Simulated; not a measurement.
# Be2Pd2, PBE: a self-consistent calculation at fixed positions

Program: an electronic-structure code (development build), plane waves with its own PAW datasets. The cell is a known structure type with other elements put in, at an estimated volume. It was generated, and needn't be a real material.

## Input

Lengths are in Å, energies in eV and positions fractional. Keys for the starting density, mixing and convergence are left out.

```yaml
crystal:
  lattice:
    - [3.851961, 0.0, 0.0]
    - [0.0, 3.851961, 0.0]
    - [0.0, 0.0, 3.143576]
  atoms:
    - { symbol: Be, position: [0.0, 0.5, 0.5] }
    - { symbol: Be, position: [0.5, 0.0, 0.5] }
    - { symbol: Pd, position: [0.0, 0.0, 0.0] }
    - { symbol: Pd, position: [0.5, 0.5, 0.0] }
kpoints:
  mp_grid: { grid: [5, 5, 6], shift: [0.0, 0.0, 0.0] }
magnetization:
  spin_polarized: false
scf:
  occupations: { method: fermi_dirac, width: 0.017 }
  lower_state_search: "off"
hamiltonian:
  pseudopotentials: { kind: paw }
  xc: pbe
basis:
  ecutwfc: 420
```

## Result

- Free energy: -14133.4195 eV per cell, -3533.3549 eV per atom (its zero depends on the PAW datasets)
- Energy extrapolated to zero smearing: -14133.4179 eV per cell
- Valence electrons: 40
- k-points at the start of the run: 24
- Spin: not polarised

Electrons near each atom are the smooth valence density's integral over a sphere (radii in Å: Be 1.31, Pd 1.40). The spheres may overlap, only waves up to 11 Å⁻¹ are summed, and the values aren't ionic charges.

| Atom | Electrons |
|---|---|
| Be 1 | 2.03 |
| Be 2 | 2.03 |
| Pd 3 | 17.53 |
| Pd 4 | 17.53 |

Long-wave Fourier components of the smooth valence density, as its integral over the cell times exp(-iG·r), in electrons:

| h k l | d, Å | Re | Im |
|---|---|---|---|
| 0 0 1 | 3.144 | 22.9 | 0.00 |
| 1 1 0 | 2.724 | 20.6 | 0.00 |
| 1 -1 0 | 2.724 | 20.6 | 0.00 |
| 1 1 1 | 2.058 | 15.4 | 0.00 |
| 1 1 -1 | 2.058 | 15.4 | 0.00 |
| 1 -1 1 | 2.058 | 15.4 | 0.00 |
| 1 -1 -1 | 2.058 | 15.4 | 0.00 |
| 0 2 0 | 1.926 | 13.9 | 0.00 |
| 2 0 0 | 1.926 | 13.9 | 0.00 |
| 0 2 1 | 1.642 | 10.5 | 0.00 |
| 0 2 -1 | 1.642 | 10.5 | 0.00 |
| 2 0 1 | 1.642 | 10.5 | 0.00 |
| 2 0 -1 | 1.642 | 10.5 | 0.00 |
| 0 0 2 | 1.572 | 9.27 | 0.00 |

This state isn't known to be the ground state.
